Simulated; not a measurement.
# Se4SnCdCu2, a composed functional: a self-consistent calculation at fixed positions

Program: an electronic-structure code (development build), plane waves with its own PAW datasets. The cell is strained, with displaced atoms. It was generated, and needn't be a real material.

## Input

Lengths are in Å, energies in eV and positions fractional. Keys for the starting density, mixing and convergence are left out.

```yaml
crystal:
  lattice:
    - [0.016301, 5.739692, -0.102411]
    - [5.884265, 0.016301, 0.051198]
    - [2.900241, 2.978095, -5.611642]
  atoms:
    - { symbol: Se, position: [0.391088, 0.412897, 0.745202] }
    - { symbol: Se, position: [0.644457, 0.128879, 0.285926] }
    - { symbol: Se, position: [0.851363, 0.897484, 0.71555] }
    - { symbol: Se, position: [0.139532, 0.64115, 0.23909] }
    - { symbol: Sn, position: [0.506962, 0.493622, 0.957082] }
    - { symbol: Cd, position: [0.003122, 0.991951, 0.997626] }
    - { symbol: Cu, position: [0.781814, 0.267314, 0.509147] }
    - { symbol: Cu, position: [0.256363, 0.701603, 0.505197] }
kpoints:
  mp_grid: { grid: [4, 4, 3], shift: [0.0, 0.0, 0.0] }
magnetization:
  spin_polarized: false
scf:
  occupations: { method: tetrahedron }
  lower_state_search: "off"
hamiltonian:
  pseudopotentials: { kind: paw }
  xc: { exchange: r2scan, correlation: pbe }
basis:
  ecutwfc: 500
```

## Result

- Free energy: -49478.7800 eV per cell, -6184.8475 eV per atom (its zero depends on the PAW datasets)
- Valence electrons: 136
- k-points at the start of the run: 26
- Spin: not polarised

Electrons near each atom are the smooth valence density's integral over a sphere (radii in Å: Se 1.40, Sn 1.40, Cd 1.40, Cu 1.40). The spheres may overlap, only waves up to 11 Å⁻¹ are summed, and the values aren't ionic charges.

| Atom | Electrons |
|---|---|
| Se 1 | 15.69 |
| Se 2 | 15.05 |
| Se 3 | 15.26 |
| Se 4 | 15.25 |
| Sn 5 | 12.61 |
| Cd 6 | 18.77 |
| Cu 7 | 18.72 |
| Cu 8 | 18.49 |

Long-wave Fourier components of the smooth valence density, as its integral over the cell times exp(-iG·r), in electrons:

| h k l | d, Å | Re | Im |
|---|---|---|---|
| 0 0 1 | 5.583 | -11.9 | 4.85 |
| 0 1 0 | 5.244 | -0.99 | 1.58 |
| 1 0 1 | 5.179 | 2.08 | -10.5 |
| 0 1 1 | 5.167 | 9.11 | -2.04 |
| 1 0 0 | 5.030 | 6.52 | 2.49 |
| 1 1 1 | 4.120 | -5.76 | 0.25 |
| 1 -1 0 | 4.095 | -6.50 | 11.6 |
| 1 -1 1 | 3.363 | 47.6 | 37.5 |
| 1 1 2 | 3.336 | 45.2 | -41.0 |
| 1 1 0 | 3.294 | 59.7 | 45.0 |
| 1 -1 -1 | 3.244 | 54.4 | -54.9 |
| 1 0 2 | 3.175 | 9.73 | -11.4 |
| 0 1 -1 | 3.171 | 7.57 | 5.68 |
| 0 1 2 | 3.120 | 8.68 | -3.97 |

This state isn't known to be the ground state.
